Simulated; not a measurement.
# CeGe2Ni2, r2SCAN: a self-consistent calculation at fixed positions

Program: an electronic-structure code (development build), plane waves with its own PAW datasets. The cell is a known structure type with other elements put in, at an estimated volume. It was generated, and needn't be a real material.

## Input

Lengths are in Å, energies in eV and positions fractional. Keys for the starting density, mixing and convergence are left out.

```yaml
crystal:
  lattice:
    - [0.0, 4.20066246, 0.0]
    - [4.20066246, 0.0, 0.0]
    - [2.10033123, 2.10033123, -4.80102862]
  atoms:
    - { symbol: Ce, position: [0.0, 0.0, 0.0] }
    - { symbol: Ge, position: [0.371, 0.371, 0.258] }
    - { symbol: Ge, position: [0.629, 0.629, 0.742] }
    - { symbol: Ni, position: [0.75, 0.25, 0.5] }
    - { symbol: Ni, position: [0.25, 0.75, 0.5] }
kpoints:
  mp_grid: { grid: [5, 5, 4], shift: [0.0, 0.0, 0.0] }
magnetization:
  spin_polarized: false
scf:
  occupations: { method: gaussian, width: 0.0213 }
  lower_state_search: standard
hamiltonian:
  pseudopotentials: { kind: paw }
  xc: r2scan
basis:
  ecutwfc: 500
```

## Result

- Free energy: -26889.3657 eV per cell, -5377.8731 eV per atom (its zero depends on the PAW datasets)
- Energy extrapolated to zero smearing: -26889.3650 eV per cell
- Valence electrons: 76
- k-points at the start of the run: 33
- Spin: not polarised

Electrons near each atom are the smooth valence density's integral over a sphere (radii in Å: Ce 1.40, Ge 1.40, Ni 1.38). The spheres may overlap, only waves up to 11 Å⁻¹ are summed, and the values aren't ionic charges.

| Atom | Electrons |
|---|---|
| Ce 1 | 9.27 |
| Ge 2 | 13.38 |
| Ge 3 | 13.38 |
| Ni 4 | 17.90 |
| Ni 5 | 17.90 |

Long-wave Fourier components of the smooth valence density, as its integral over the cell times exp(-iG·r), in electrons:

| h k l | d, Å | Re | Im |
|---|---|---|---|
| 0 0 1 | 4.801 | -25.3 | 0.00 |
| 0 1 0 | 3.849 | -8.72 | 0.00 |
| 0 1 1 | 3.849 | -8.72 | 0.00 |
| 1 0 0 | 3.849 | -8.72 | 0.00 |
| 1 0 1 | 3.849 | -8.72 | 0.00 |
| 1 1 1 | 2.970 | -3.59 | 0.00 |
| 1 -1 0 | 2.970 | -3.58 | 0.00 |
| 0 1 2 | 2.546 | 16.5 | 0.00 |
| 0 1 -1 | 2.546 | 16.5 | 0.00 |
| 1 0 2 | 2.546 | 16.5 | 0.00 |
| 1 0 -1 | 2.546 | 16.5 | 0.00 |
| 1 1 0 | 2.526 | 27.1 | 0.00 |
| 1 1 2 | 2.526 | 27.1 | 0.00 |
| 1 -1 1 | 2.526 | 27.1 | 0.00 |

This state isn't known to be the ground state.
